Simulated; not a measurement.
# Si2Zr2Se2, a composed functional: a self-consistent calculation at fixed positions

Program: an electronic-structure code (development build), plane waves with its own PAW datasets. The cell is a known structure type with other elements put in, at an estimated volume. It was generated, and needn't be a real material.

## Input

Lengths are in Å, energies in eV and positions fractional. Keys for the starting density, mixing and convergence are left out.

```yaml
crystal:
  lattice:
    - [3.596616, 0.0, 0.0]
    - [0.0, 3.596616, 0.0]
    - [0.0, 0.0, 8.031468]
  atoms:
    - { symbol: Si, position: [0.0, 0.0, 0.0] }
    - { symbol: Si, position: [0.5, 0.5, 0.0] }
    - { symbol: Zr, position: [0.0, 0.5, 0.268] }
    - { symbol: Zr, position: [0.5, 0.0, 0.732] }
    - { symbol: Se, position: [0.0, 0.5, 0.618] }
    - { symbol: Se, position: [0.5, 0.0, 0.382] }
kpoints:
  mp_grid: { grid: [5, 5, 3], shift: [0.5, 0.5, 0.0] }
magnetization:
  spin_polarized: false
scf:
  occupations: { method: fermi_dirac }
  lower_state_search: "off"
hamiltonian:
  pseudopotentials: { kind: paw }
  xc: { exchange: pbe, correlation: pbe }
total_charge: -2
basis:
  ecutwfc: 420
```

## Result

- Free energy: -20553.6964 eV per cell, -3425.6161 eV per atom (its zero depends on the PAW datasets)
- Energy extrapolated to zero smearing: -20553.6164 eV per cell
- Valence electrons: 66
- k-points at the start of the run: 12
- Spin: not polarised

Electrons near each atom are the smooth valence density's integral over a sphere (radii in Å: Si 1.40, Zr 1.40, Se 1.40). The spheres may overlap, only waves up to 11 Å⁻¹ are summed, and the values aren't ionic charges.

| Atom | Electrons |
|---|---|
| Si 1 | 3.78 |
| Si 2 | 3.78 |
| Zr 3 | 10.51 |
| Zr 4 | 10.51 |
| Se 5 | 15.55 |
| Se 6 | 15.55 |

Long-wave Fourier components of the smooth valence density, as its integral over the cell times exp(-iG·r), in electrons:

| h k l | d, Å | Re | Im |
|---|---|---|---|
| 0 0 1 | 8.031 | -17.8 | 0.00 |
| 0 0 2 | 4.016 | -9.18 | 0.00 |
| 0 1 1 | 3.283 | 0.00 | -2.38 |
| 0 1 -1 | 3.283 | 0.00 | 2.38 |
| 1 0 1 | 3.283 | 0.00 | 2.38 |
| 1 0 -1 | 3.283 | 0.00 | -2.38 |
| 0 1 2 | 2.679 | 0.00 | 17.9 |
| 0 1 -2 | 2.679 | 0.00 | -17.9 |
| 1 0 2 | 2.679 | 0.00 | -17.9 |
| 1 0 -2 | 2.679 | 0.00 | 17.9 |
| 0 0 3 | 2.677 | 17.0 | 0.00 |
| 1 1 0 | 2.543 | -27.8 | 0.00 |
| 1 -1 0 | 2.543 | -27.8 | 0.00 |
| 1 1 1 | 2.425 | 15.8 | 0.00 |

This state isn't known to be the ground state.
